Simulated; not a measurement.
# SeH2, r2SCAN: a self-consistent calculation at fixed positions

Program: an electronic-structure code (development build), plane waves with its own PAW datasets. The system is an isolated atom, molecule or cluster in a periodic box.

## Input

Lengths are in Å, energies in eV and positions fractional. Keys for the starting density, mixing and convergence are left out.

```yaml
crystal:
  lattice:
    - [12.452038, 0.0, 0.0]
    - [0.0, 12.922713, 0.0]
    - [0.0, 0.0, 13.625799]
  atoms:
    - { symbol: Se, position: [0.46858914, 0.451522063, 0.482247234] }
    - { symbol: H, position: [0.53141086, 0.480797766, 0.571776304] }
    - { symbol: H, position: [0.487450289, 0.548477937, 0.428223696] }
kpoints:
  mp_grid: { grid: [1, 1, 1], shift: [0.0, 0.0, 0.0] }
magnetization:
  spin_polarized: false
scf:
  occupations: { method: fermi_dirac }
  lower_state_search: "off"
hamiltonian:
  pseudopotentials: { kind: paw }
  xc: r2scan
basis:
  ecutwfc: 500
```

## Result

- Free energy: -5509.8185 eV per cell, -1836.6062 eV per atom (its zero depends on the PAW datasets)
- Energy extrapolated to zero smearing: -5509.8185 eV per cell
- Valence electrons: 18
- k-points at the start of the run: 1
- Spin: not polarised

Electrons near each atom are the smooth valence density's integral over a sphere (radii in Å: Se 1.40, H 0.66). The spheres may overlap, only waves up to 11 Å⁻¹ are summed, and the values aren't ionic charges.

| Atom | Electrons |
|---|---|
| Se 1 | 15.26 |
| H 2 | 0.67 |
| H 3 | 0.69 |

Long-wave Fourier components of the smooth valence density, as its integral over the cell times exp(-iG·r), in electrons:

| h k l | d, Å | Re | Im |
|---|---|---|---|
| 0 0 1 | 13.626 | -17.3 | -1.76 |
| 0 1 0 | 12.923 | -16.8 | -4.56 |
| 1 0 0 | 12.452 | -17.2 | -2.97 |
| 0 1 1 | 9.376 | 15.8 | 6.05 |
| 0 1 -1 | 9.376 | 16.6 | 2.83 |
| 1 0 1 | 9.192 | 16.1 | 4.58 |
| 1 0 -1 | 9.192 | 16.9 | 1.21 |
| 1 1 0 | 8.967 | 15.2 | 7.10 |
| 1 -1 0 | 8.967 | 16.8 | -1.58 |
| 1 1 1 | 7.490 | -13.9 | -8.40 |
| 1 1 -1 | 7.490 | -15.3 | -5.47 |
| 1 -1 1 | 7.490 | -16.2 | -0.10 |
| 1 -1 -1 | 7.490 | -16.2 | 3.17 |
| 0 0 2 | 6.813 | 15.5 | 3.27 |

This state isn't known to be the ground state.
